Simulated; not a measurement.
# Fe4Yb2, r2SCAN: a self-consistent calculation at fixed positions

Program: an electronic-structure code (development build), plane waves with its own PAW datasets. The cell is a crystal's, with a point defect. It was generated, and needn't be a real material.

## Input

Lengths are in Å, energies in eV and positions fractional. Keys for the starting density, mixing and convergence are left out.

```yaml
crystal:
  lattice:
    - [0.005455, 3.754983, 3.755887]
    - [3.700676, -0.043651, 3.804992]
    - [3.655378, 3.75879, 0.001648]
  atoms:
    - { symbol: Fe, position: [0.610458, 0.630202, 0.597436] }
    - { symbol: Yb, position: [0.15096, 0.615905, 0.629801] }
    - { symbol: Fe, position: [0.62522, 0.649264, 0.118437] }
    - { symbol: Fe, position: [0.618713, 0.120901, 0.621703] }
    - { symbol: Yb, position: [0.992464, 0.019893, 0.982523] }
    - { symbol: Fe, position: [0.241308, 0.267163, 0.231727] }
kpoints:
  mp_grid: { grid: [4, 4, 4], shift: [0.5, 0.0, 0.5] }
magnetization:
  spin_polarized: false
scf:
  occupations: { method: fermi_dirac }
  lower_state_search: standard
hamiltonian:
  pseudopotentials: { kind: paw }
  xc: r2scan
basis:
  ecutwfc: 500
```

## Result

- Free energy: -45547.3383 eV per cell, -7591.2230 eV per atom (its zero depends on the PAW datasets)
- Energy extrapolated to zero smearing: -45547.0009 eV per cell
- Valence electrons: 112
- k-points at the start of the run: 32
- Spin: not polarised

Electrons near each atom are the smooth valence density's integral over a sphere (radii in Å: Fe 1.40, Yb 1.40). The spheres may overlap, only waves up to 11 Å⁻¹ are summed, and the values aren't ionic charges.

| Atom | Electrons |
|---|---|
| Fe 1 | 15.65 |
| Yb 2 | 22.49 |
| Fe 3 | 15.61 |
| Fe 4 | 15.57 |
| Yb 5 | 22.07 |
| Fe 6 | 15.18 |

Long-wave Fourier components of the smooth valence density, as its integral over the cell times exp(-iG·r), in electrons:

| h k l | d, Å | Re | Im |
|---|---|---|---|
| 0 1 0 | 4.376 | -4.12 | 8.64 |
| 1 1 1 | 4.309 | -9.06 | -4.96 |
| 0 0 1 | 4.305 | -3.30 | 10.9 |
| 1 0 0 | 4.301 | 1.78 | -1.07 |
| 1 1 0 | 3.779 | 5.51 | 4.97 |
| 1 0 1 | 3.778 | 12.8 | 6.52 |
| 0 1 1 | 3.675 | 8.64 | -5.91 |
| 0 1 -1 | 2.689 | 29.8 | -4.80 |
| 2 1 1 | 2.655 | 22.1 | 3.63 |
| 1 2 1 | 2.653 | 30.1 | -9.18 |
| 1 -1 0 | 2.648 | 21.0 | 10.4 |
| 1 1 2 | 2.620 | 30.3 | -0.81 |
| 1 0 -1 | 2.617 | 21.0 | 0.24 |
| 1 2 0 | 2.292 | 25.7 | 15.9 |

This state isn't known to be the ground state.
